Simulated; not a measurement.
# SSm, a composed functional: a self-consistent calculation at fixed positions

Program: an electronic-structure code (development build), plane waves with its own PAW datasets. The cell is a known structure type with other elements put in, at an estimated volume. It was generated, and needn't be a real material.

## Input

Lengths are in Å, energies in eV and positions fractional. Keys for the starting density, mixing and convergence are left out.

```yaml
crystal:
  lattice:
    - [0.0, 2.836374, 2.836374]
    - [2.836374, 0.0, 2.836374]
    - [2.836374, 2.836374, 0.0]
  atoms:
    - { symbol: S, position: [0.5, 0.5, 0.5] }
    - { symbol: Sm, position: [0.0, 0.0, 0.0], spin: 5.0 }
kpoints:
  mp_grid: { grid: [3, 3, 3], shift: [0, 0, 0] }
magnetization:
  spin_polarized: true
scf:
  occupations: { method: fermi_dirac, width: 0.0329 }
hamiltonian:
  pseudopotentials: { kind: paw }
  xc:
    exchange: pbe
    correlation: pbe
    exx: { coeff: 0.225, omega: 0.214 }
basis:
  ecutwfc: 420
```

## Result

The hybrid ran on the mesh above. Its free energy and density were then corrected to a 6×6×6 mesh, by adding the change that a PBE run showed between the two meshes.

- Free energy: -9153.2901 eV per cell, -4576.6451 eV per atom (its zero depends on the PAW datasets)
- Valence electrons: 22
- Spin: collinear
- Total spin moment of the cell: about 5.9 μB

Electrons near each atom are the smooth valence density's integral over a sphere (radii in Å: S 1.32, Sm 1.40). The spheres may overlap, only waves up to 11 Å⁻¹ are summed, and the values aren't ionic charges. The spin moments are the program's own, from other spheres that don't overlap.

| Atom | Electrons | Spin moment, μB |
|---|---|---|
| S 1 | 5.51 | -0.05 |
| Sm 2 | 13.79 | 5.46 |

Long-wave Fourier components of the smooth valence density, as its integral over the cell times exp(-iG·r), in electrons:

| h k l | d, Å | Re | Im |
|---|---|---|---|
| 0 0 1 | 3.275 | 6.38 | 0.00 |
| 0 1 0 | 3.275 | 6.38 | 0.00 |
| 1 0 0 | 3.275 | 6.39 | 0.00 |
| 1 1 1 | 3.275 | 6.39 | 0.00 |
| 0 1 1 | 2.836 | 10.7 | 0.00 |
| 1 0 1 | 2.836 | 10.7 | 0.00 |
| 1 1 0 | 2.836 | 10.7 | 0.00 |
| 0 1 -1 | 2.006 | 6.00 | 0.00 |
| 1 0 -1 | 2.006 | 6.01 | 0.00 |
| 1 1 2 | 2.006 | 6.01 | 0.00 |
| 1 2 1 | 2.006 | 6.02 | 0.00 |
| 1 -1 0 | 2.006 | 6.02 | 0.00 |
| 2 1 1 | 2.006 | 5.99 | 0.00 |
| 0 1 2 | 1.710 | 3.58 | 0.00 |

This state isn't known to be the ground state. An open f shell has many self-consistent states, and a run often ends in a higher one.
